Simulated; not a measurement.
# Ag3Ca3As3, a composed functional: a self-consistent calculation at fixed positions

Program: an electronic-structure code (development build), plane waves with its own PAW datasets. The cell matches entry 7209305 of the Crystallography Open Database, at 1.004 times its volume per atom.

## Input

Lengths are in Å, energies in eV and positions fractional. Keys for the starting density, mixing and convergence are left out.

```yaml
crystal:
  lattice:
    - [7.212723, 0.0, 0.0]
    - [-3.606362, 6.246404, 0.0]
    - [0.0, 0.0, 4.27517]
  atoms:
    - { symbol: Ag, position: [0.2492, 0.0, 0.0] }
    - { symbol: Ag, position: [0.7508, 0.7508, 0.0] }
    - { symbol: Ag, position: [0.0, 0.2492, 0.0] }
    - { symbol: Ca, position: [0.5854, 0.0, 0.5] }
    - { symbol: Ca, position: [0.4146, 0.4146, 0.5] }
    - { symbol: Ca, position: [0.0, 0.5854, 0.5] }
    - { symbol: As, position: [0.3333, 0.6667, 0.0] }
    - { symbol: As, position: [0.6667, 0.3333, 0.0] }
    - { symbol: As, position: [0.0, 0.0, 0.5] }
kpoints:
  mp_grid: { grid: [3, 3, 4], shift: [0.0, 0.0, 0.0] }
magnetization:
  spin_polarized: false
scf:
  occupations: { method: fermi_dirac }
  lower_state_search: "off"
hamiltonian:
  pseudopotentials: { kind: paw }
  xc: { exchange: r2scan, correlation: pbe }
basis:
  ecutwfc: 500
```

## Result

- Free energy: -42876.2741 eV per cell, -4764.0305 eV per atom (its zero depends on the PAW datasets)
- Energy extrapolated to zero smearing: -42876.2707 eV per cell
- Valence electrons: 132
- k-points at the start of the run: 12
- Spin: not polarised

Electrons near each atom are the smooth valence density's integral over a sphere (radii in Å: Ag 1.40, Ca 1.40, As 1.40). The spheres may overlap, only waves up to 11 Å⁻¹ are summed, and the values aren't ionic charges.

| Atom | Electrons |
|---|---|
| Ag 1 | 18.07 |
| Ag 2 | 18.07 |
| Ag 3 | 18.07 |
| Ca 4 | 8.44 |
| Ca 5 | 8.44 |
| Ca 6 | 8.44 |
| As 7 | 14.23 |
| As 8 | 14.23 |
| As 9 | 14.18 |

Long-wave Fourier components of the smooth valence density, as its integral over the cell times exp(-iG·r), in electrons:

| h k l | d, Å | Re | Im |
|---|---|---|---|
| 0 1 0 | 6.246 | 11.2 | 0.00 |
| 1 0 0 | 6.246 | 11.2 | 0.00 |
| 1 -1 0 | 6.246 | 11.2 | 0.00 |
| 0 0 1 | 4.275 | 37.0 | 0.00 |
| 1 1 0 | 3.606 | 11.9 | -16.0 |
| 1 -2 0 | 3.606 | 11.9 | -16.0 |
| 2 -1 0 | 3.606 | 11.9 | 16.0 |
| 0 1 1 | 3.528 | -3.66 | 0.00 |
| 0 1 -1 | 3.528 | -3.66 | 0.00 |
| 1 0 1 | 3.528 | -3.66 | 0.00 |
| 1 0 -1 | 3.528 | -3.66 | 0.00 |
| 1 -1 1 | 3.528 | -3.67 | 0.00 |
| 1 -1 -1 | 3.528 | -3.67 | 0.00 |
| 0 2 0 | 3.123 | -1.86 | 0.00 |

This state isn't known to be the ground state.
